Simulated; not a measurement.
# Cs3CuY4Cd4Se12, a composed functional: a self-consistent calculation at fixed positions

Program: an electronic-structure code (development build), plane waves with its own PAW datasets. The cell is a crystal's, with a point defect. It was generated, and needn't be a real material.

## Input

Lengths are in Å, energies in eV and positions fractional. Keys for the starting density, mixing and convergence are left out.

```yaml
crystal:
  lattice:
    - [8.415734, 0.001352, 0.000659]
    - [2.102672, -7.852103, 0.00192]
    - [-0.000861, 0.002454, -10.982212]
  atoms:
    - { symbol: Cs, position: [0.383774, 0.502747, 0.761177] }
    - { symbol: Cs, position: [0.89038, 0.516895, 0.756071] }
    - { symbol: Cu, position: [0.10127, 0.507861, 0.250723] }
    - { symbol: Cs, position: [0.618653, 0.507638, 0.246054] }
    - { symbol: "Y", position: [0.996579, 0.005325, 0.003245] }
    - { symbol: "Y", position: [0.490968, 0.966522, 0.018644] }
    - { symbol: "Y", position: [0.981414, 8.8e-05, 0.507785] }
    - { symbol: "Y", position: [0.524331, 0.008993, 0.500607] }
    - { symbol: Cd, position: [0.20497, 0.111349, 0.765234] }
    - { symbol: Cd, position: [0.757453, 0.056673, 0.747351] }
    - { symbol: Cd, position: [0.280522, 0.940624, 0.231227] }
    - { symbol: Cd, position: [0.747243, 0.890695, 0.240224] }
    - { symbol: Se, position: [0.219827, 0.234558, 0.960535] }
    - { symbol: Se, position: [0.723396, 0.219708, 0.971977] }
    - { symbol: Se, position: [0.327652, 0.791645, 0.446757] }
    - { symbol: Se, position: [0.832741, 0.735212, 0.439742] }
    - { symbol: Se, position: [0.304181, 0.707441, 0.068427] }
    - { symbol: Se, position: [0.816415, 0.756833, 0.024565] }
    - { symbol: Se, position: [0.16469, 0.251516, 0.541651] }
    - { symbol: Se, position: [0.696095, 0.248181, 0.528612] }
    - { symbol: Se, position: [0.012341, 0.915651, 0.760468] }
    - { symbol: Se, position: [0.571526, 0.825775, 0.754607] }
    - { symbol: Se, position: [0.474836, 0.066434, 0.247585] }
    - { symbol: Se, position: [0.99933, 0.117303, 0.229054] }
kpoints:
  mp_grid: { grid: [3, 3, 2], shift: [0.5, 0.5, 0.0] }
magnetization:
  spin_polarized: false
scf:
  occupations: { method: fermi_dirac }
  lower_state_search: "off"
hamiltonian:
  pseudopotentials: { kind: paw }
  xc: { exchange: pbe, correlation: pbe }
total_charge: 1
basis:
  ecutwfc: 420
```

## Result

- Free energy: -137707.1482 eV per cell, -5737.7978 eV per atom (its zero depends on the PAW datasets)
- Energy extrapolated to zero smearing: -137707.0194 eV per cell
- Valence electrons: 361
- k-points at the start of the run: 10
- Spin: not polarised

Electrons near each atom are the smooth valence density's integral over a sphere (radii in Å: Cs 1.40, Cu 1.40, Y 1.40, Cd 1.40, Se 1.40). The spheres may overlap, only waves up to 11 Å⁻¹ are summed, and the values aren't ionic charges.

| Atom | Electrons |
|---|---|
| Cs 1 | 6.68 |
| Cs 2 | 6.70 |
| Cu 3 | 17.75 |
| Cs 4 | 6.70 |
| Y 5 | 9.01 |
| Y 6 | 8.86 |
| Y 7 | 8.79 |
| Y 8 | 8.79 |
| Cd 9 | 18.87 |
| Cd 10 | 19.04 |
| Cd 11 | 19.30 |
| Cd 12 | 18.93 |
| Se 13 | 15.13 |
| Se 14 | 15.08 |
| Se 15 | 15.02 |
| Se 16 | 15.01 |
| Se 17 | 14.99 |
| Se 18 | 15.05 |
| Se 19 | 14.95 |
| Se 20 | 15.06 |
| Se 21 | 15.50 |
| Se 22 | 14.95 |
| Se 23 | 15.62 |
| Se 24 | 15.11 |

Long-wave Fourier components of the smooth valence density, as its integral over the cell times exp(-iG·r), in electrons:

| h k l | d, Å | Re | Im |
|---|---|---|---|
| 0 0 1 | 10.982 | 10.1 | -17.5 |
| 1 0 0 | 8.130 | 17.7 | 1.12 |
| 0 1 0 | 7.852 | 109 | 7.39 |
| 1 1 0 | 6.558 | -19.7 | -4.86 |
| 1 0 -1 | 6.534 | 16.1 | -10.6 |
| 1 0 1 | 6.534 | -14.1 | -0.41 |
| 0 1 -1 | 6.389 | -26.6 | -4.42 |
| 0 1 1 | 6.386 | 35.4 | 9.70 |
| 1 1 -1 | 5.632 | 3.53 | -14.7 |
| 1 1 1 | 5.630 | 1.02 | 20.9 |
| 0 0 2 | 5.491 | -31.7 | -3.89 |
| 1 -1 0 | 5.035 | 8.60 | 24.7 |
| 1 -1 1 | 4.577 | 2.54 | 39.1 |
| 1 -1 -1 | 4.576 | 15.4 | -30.5 |

This state isn't known to be the ground state.
